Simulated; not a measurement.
# Sn4Sc, r2SCAN: a self-consistent calculation at fixed positions

Program: an electronic-structure code (development build), plane waves with its own PAW datasets. The system is an isolated atom, molecule or cluster in a periodic box.

## Input

Lengths are in Å, energies in eV and positions fractional. Keys for the starting density, mixing and convergence are left out.

```yaml
crystal:
  lattice:
    - [11.800151, 0.0, 0.0]
    - [0.0, 14.655187, 0.0]
    - [0.0, 0.0, 15.215418]
  atoms:
    - { symbol: Sn, position: [0.591132389, 0.673880547, 0.456531108], spin: 0.2 }
    - { symbol: Sn, position: [0.525715686, 0.546342931, 0.681759415], spin: 0.2 }
    - { symbol: Sn, position: [0.476704206, 0.455480822, 0.318240585], spin: 0.2 }
    - { symbol: Sc, position: [0.47426907, 0.510297663, 0.495285737], spin: 0.2 }
    - { symbol: Sn, position: [0.408867611, 0.326119453, 0.543266246], spin: 0.2 }
kpoints:
  mp_grid: { grid: [1, 1, 1], shift: [0.0, 0.0, 0.0] }
magnetization:
  spin_polarized: true
scf:
  occupations: { method: fermi_dirac, width: 0.0743 }
hamiltonian:
  pseudopotentials: { kind: paw }
  xc: r2scan
basis:
  ecutwfc: 500
```

## Result

- Free energy: -26286.3477 eV per cell, -5257.2695 eV per atom (its zero depends on the PAW datasets)
- Energy extrapolated to zero smearing: -26286.3292 eV per cell
- Valence electrons: 67
- k-points at the start of the run: 1
- Spin: collinear
- Total spin moment of the cell: about 5.0 μB

Electrons near each atom are the smooth valence density's integral over a sphere (radii in Å: Sn 1.40, Sc 1.40). The spheres may overlap, only waves up to 11 Å⁻¹ are summed, and the values aren't ionic charges. The spin moments are the program's own, from other spheres that don't overlap.

| Atom | Electrons | Spin moment, μB |
|---|---|---|
| Sn 1 | 12.04 | 0.32 |
| Sn 2 | 12.01 | 0.24 |
| Sn 3 | 12.04 | 0.32 |
| Sc 4 | 9.48 | 0.67 |
| Sn 5 | 12.02 | 0.27 |

Long-wave Fourier components of the smooth valence density, as its integral over the cell times exp(-iG·r), in electrons:

| h k l | d, Å | Re | Im |
|---|---|---|---|
| 0 0 1 | 15.215 | -48.2 | -0.33 |
| 0 1 0 | 14.655 | -49.2 | 0.81 |
| 1 0 0 | 11.800 | -59.3 | -1.43 |
| 0 1 1 | 10.555 | 32.2 | -0.34 |
| 0 1 -1 | 10.555 | 33.0 | -1.05 |
| 1 0 1 | 9.325 | 42.0 | 1.85 |
| 1 0 -1 | 9.325 | 41.7 | 1.16 |
| 1 1 0 | 9.191 | 31.2 | 0.63 |
| 1 -1 0 | 9.191 | 58.4 | 2.16 |
| 1 1 1 | 7.867 | -14.0 | -1.25 |
| 1 1 -1 | 7.867 | -20.1 | -0.35 |
| 1 -1 1 | 7.867 | -40.9 | -2.42 |
| 1 -1 -1 | 7.867 | -41.8 | -1.84 |
| 0 0 2 | 7.608 | 14.8 | 0.61 |

This state isn't known to be the ground state.
